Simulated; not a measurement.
# CoC2N2S2, PBE with spin-orbit coupling: a self-consistent calculation at fixed positions

Program: an electronic-structure code (development build), plane waves with its own PAW datasets. The cell is strained, with displaced atoms. It was generated, and needn't be a real material.

## Input

Lengths are in Å, energies in eV and positions fractional. Keys for the starting density, mixing and convergence are left out.

```yaml
crystal:
  lattice:
    - [0.011242, 3.710055, -0.010522]
    - [5.431652, -1.839039, -0.021227]
    - [1.759263, 0.021839, -5.939969]
  atoms:
    - { symbol: Co, position: [0.009497, 0.002846, 0.002813], spin: 3, spin_axis: [0.28398, 0.00353, -0.95882] }
    - { symbol: C, position: [0.774223, 0.53097, 0.780974] }
    - { symbol: C, position: [0.218076, 0.479725, 0.22422] }
    - { symbol: "N", position: [0.855323, 0.72386, 0.81973] }
    - { symbol: "N", position: [0.152624, 0.279033, 0.172096] }
    - { symbol: S, position: [0.618448, 0.241181, 0.731898] }
    - { symbol: S, position: [0.393672, 0.760113, 0.247973] }
kpoints:
  mp_grid: { grid: [5, 4, 3], shift: [0.0, 0.0, 0.0] }
magnetization:
  noncollinear: true
  spin_orbit: true
scf:
  occupations: { method: fermi_dirac }
hamiltonian:
  pseudopotentials: { kind: paw_fr }
  xc: pbe
basis:
  ecutwfc: 420
```

## Result

- Free energy: -8198.0360 eV per cell, -1171.1480 eV per atom (its zero depends on the PAW datasets)
- Energy extrapolated to zero smearing: -8197.9881 eV per cell
- Valence electrons: 47
- k-points at the start of the run: 60
- Spin: spinor wavefunctions
- Total spin moment of the cell: about (0.1, 0.8, -2.7) μB

Electrons near each atom are the smooth valence density's integral over a sphere (radii in Å: Co 1.39, C 1.06, N 1.02, S 1.32). The spheres may overlap, only waves up to 11 Å⁻¹ are summed, and the values aren't ionic charges. The spin moments are the program's own, under a smooth weight round each atom that overlaps its neighbours', so an atom can show some of a neighbour's spin and they needn't add up to the total.

| Atom | Electrons | Spin moment (x, y, z), μB |
|---|---|---|
| Co 1 | 16.25 | 0.07, 0.62, -2.15 |
| C 2 | 4.89 | 0.00, 0.01, -0.04 |
| C 3 | 4.73 | 0.00, 0.01, -0.05 |
| N 4 | 5.38 | 0.00, 0.03, -0.10 |
| N 5 | 5.17 | 0.01, 0.05, -0.16 |
| S 6 | 5.57 | 0.01, 0.03, -0.12 |
| S 7 | 5.81 | 0.00, 0.03, -0.10 |

Long-wave Fourier components of the smooth valence density, as its integral over the cell times exp(-iG·r), in electrons:

| h k l | d, Å | Re | Im |
|---|---|---|---|
| 0 0 1 | 5.931 | 20.2 | -0.22 |
| 0 1 0 | 5.206 | 7.71 | -0.07 |
| 0 1 1 | 4.631 | 12.7 | -0.05 |
| 1 0 0 | 3.499 | 13.8 | -0.71 |
| 1 -1 0 | 3.490 | 14.0 | -0.50 |
| 0 1 -1 | 3.450 | 12.8 | 0.23 |
| 1 0 1 | 3.159 | 1.75 | -1.07 |
| 1 -1 -1 | 3.136 | 2.06 | -0.21 |
| 0 1 2 | 2.972 | 10.9 | -1.20 |
| 0 0 2 | 2.966 | -0.53 | -1.11 |
| 1 -1 1 | 2.895 | 26.2 | -0.36 |
| 1 0 -1 | 2.887 | 26.1 | -1.03 |
| 0 2 1 | 2.686 | 13.7 | -0.81 |
| 0 2 0 | 2.603 | 5.37 | -0.57 |

This state isn't known to be the ground state.
